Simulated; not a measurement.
# Si, r2SCAN: a self-consistent calculation at fixed positions

Program: an electronic-structure code (development build), plane waves with its own PAW datasets. The system is an isolated atom, molecule or cluster in a periodic box.

## Input

Lengths are in Å, energies in eV and positions fractional. Keys for the starting density, mixing and convergence are left out.

```yaml
crystal:
  lattice:
    - [10.964127, 0.0, 0.0]
    - [0.0, 10.235918, 0.0]
    - [0.0, 0.0, 10.539646]
  atoms:
    - { symbol: Si, position: [0.207945, 0.910167, 0.71193] }
kpoints:
  mp_grid: { grid: [1, 1, 1], shift: [0.0, 0.0, 0.0] }
magnetization:
  spin_polarized: false
scf:
  occupations: { method: fermi_dirac, width: 0.0462 }
  lower_state_search: "off"
hamiltonian:
  pseudopotentials: { kind: paw }
  xc: r2scan
basis:
  ecutwfc: 500
```

## Result

- Free energy: -633.2942 eV per cell, -633.2942 eV per atom (its zero depends on the PAW datasets)
- Energy extrapolated to zero smearing: -633.2060 eV per cell
- Valence electrons: 4
- k-points at the start of the run: 1
- Spin: not polarised

Electrons near each atom are the smooth valence density's integral over a sphere (radii in Å: Si 1.40). The spheres may overlap, only waves up to 11 Å⁻¹ are summed, and the values aren't ionic charges.

| Atom | Electrons |
|---|---|
| Si 1 | 2.53 |

Long-wave Fourier components of the smooth valence density, as its integral over the cell times exp(-iG·r), in electrons:

| h k l | d, Å | Re | Im |
|---|---|---|---|
| 1 0 0 | 10.964 | 0.93 | -3.45 |
| 0 0 1 | 10.540 | -0.84 | 3.44 |
| 0 1 0 | 10.236 | 2.97 | 1.88 |
| 1 0 1 | 7.598 | 2.78 | 1.53 |
| 1 0 -1 | 7.598 | -3.17 | -0.08 |
| 1 1 0 | 7.482 | 2.32 | -2.13 |
| 1 -1 0 | 7.482 | -0.93 | -3.01 |
| 0 1 1 | 7.343 | -2.25 | 2.17 |
| 0 1 -1 | 7.343 | 1.00 | -2.96 |
| 1 1 1 | 6.101 | 1.35 | 2.45 |
| 1 1 -1 | 6.101 | -2.33 | -1.56 |
| 1 -1 1 | 6.101 | 2.79 | -0.17 |
| 1 -1 -1 | 6.101 | -2.40 | 1.44 |
| 2 0 0 | 5.482 | -2.22 | -1.30 |

This state isn't known to be the ground state.
